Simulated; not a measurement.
# ZrSe4Ag2Cs2, r2SCAN: a self-consistent calculation at fixed positions

Program: an electronic-structure code (development build), plane waves with its own PAW datasets. The cell is a known structure type with other elements put in, then strained and with its atoms displaced. It was generated, and needn't be a real material.

## Input

Lengths are in Å, energies in eV and positions fractional. Keys for the starting density, mixing and convergence are left out.

```yaml
crystal:
  lattice:
    - [6.322636, -0.032026, 0.093874]
    - [3.198629, -7.606276, -0.069035]
    - [-0.094019, -0.099698, -6.530974]
  atoms:
    - { symbol: Zr, position: [0.995963, 0.997936, 0.028002] }
    - { symbol: Se, position: [0.140408, 0.213625, 0.237676] }
    - { symbol: Se, position: [0.864922, 0.782006, 0.238873] }
    - { symbol: Se, position: [0.357757, 0.791464, 0.756305] }
    - { symbol: Se, position: [0.642737, 0.218215, 0.755356] }
    - { symbol: Ag, position: [0.002635, 0.989702, 0.503235] }
    - { symbol: Ag, position: [0.495385, 0.003522, 0.998065] }
    - { symbol: Cs, position: [0.510444, 0.507411, 0.264995] }
    - { symbol: Cs, position: [0.991454, 0.502961, 0.739934] }
kpoints:
  mp_grid: { grid: [3, 3, 3], shift: [0.5, 0.5, 0.0] }
magnetization:
  spin_polarized: false
scf:
  occupations: { method: fermi_dirac }
  lower_state_search: "off"
hamiltonian:
  pseudopotentials: { kind: paw }
  xc: r2scan
basis:
  ecutwfc: 500
```

## Result

- Free energy: -52696.7180 eV per cell, -5855.1909 eV per atom (its zero depends on the PAW datasets)
- Energy extrapolated to zero smearing: -52696.7180 eV per cell
- Valence electrons: 132
- k-points at the start of the run: 14
- Spin: not polarised

Electrons near each atom are the smooth valence density's integral over a sphere (radii in Å: Zr 1.40, Se 1.40, Ag 1.40, Cs 1.40). The spheres may overlap, only waves up to 11 Å⁻¹ are summed, and the values aren't ionic charges.

| Atom | Electrons |
|---|---|
| Zr 1 | 9.77 |
| Se 2 | 14.98 |
| Se 3 | 15.02 |
| Se 4 | 14.96 |
| Se 5 | 14.94 |
| Ag 6 | 17.94 |
| Ag 7 | 17.98 |
| Cs 8 | 6.67 |
| Cs 9 | 6.68 |

Long-wave Fourier components of the smooth valence density, as its integral over the cell times exp(-iG·r), in electrons:

| h k l | d, Å | Re | Im |
|---|---|---|---|
| 0 1 0 | 7.587 | 44.4 | 1.22 |
| 0 0 1 | 6.527 | 11.9 | -1.02 |
| 1 1 0 | 5.857 | 9.73 | -0.41 |
| 1 0 0 | 5.813 | 10.1 | -0.06 |
| 0 1 1 | 5.025 | 10.6 | -1.99 |
| 0 1 -1 | 4.874 | 9.53 | -0.73 |
| 1 0 -1 | 4.427 | -21.9 | 24.7 |
| 1 1 -1 | 4.393 | -23.8 | -21.5 |
| 1 1 1 | 4.326 | -23.3 | 20.2 |
| 1 0 1 | 4.259 | -22.1 | -24.9 |
| 1 2 0 | 3.970 | 7.25 | 1.41 |
| 1 -1 0 | 3.929 | 6.80 | -3.61 |
| 0 2 0 | 3.794 | -0.03 | 1.58 |
| 1 -1 -1 | 3.431 | -20.5 | 51.3 |

This state isn't known to be the ground state.
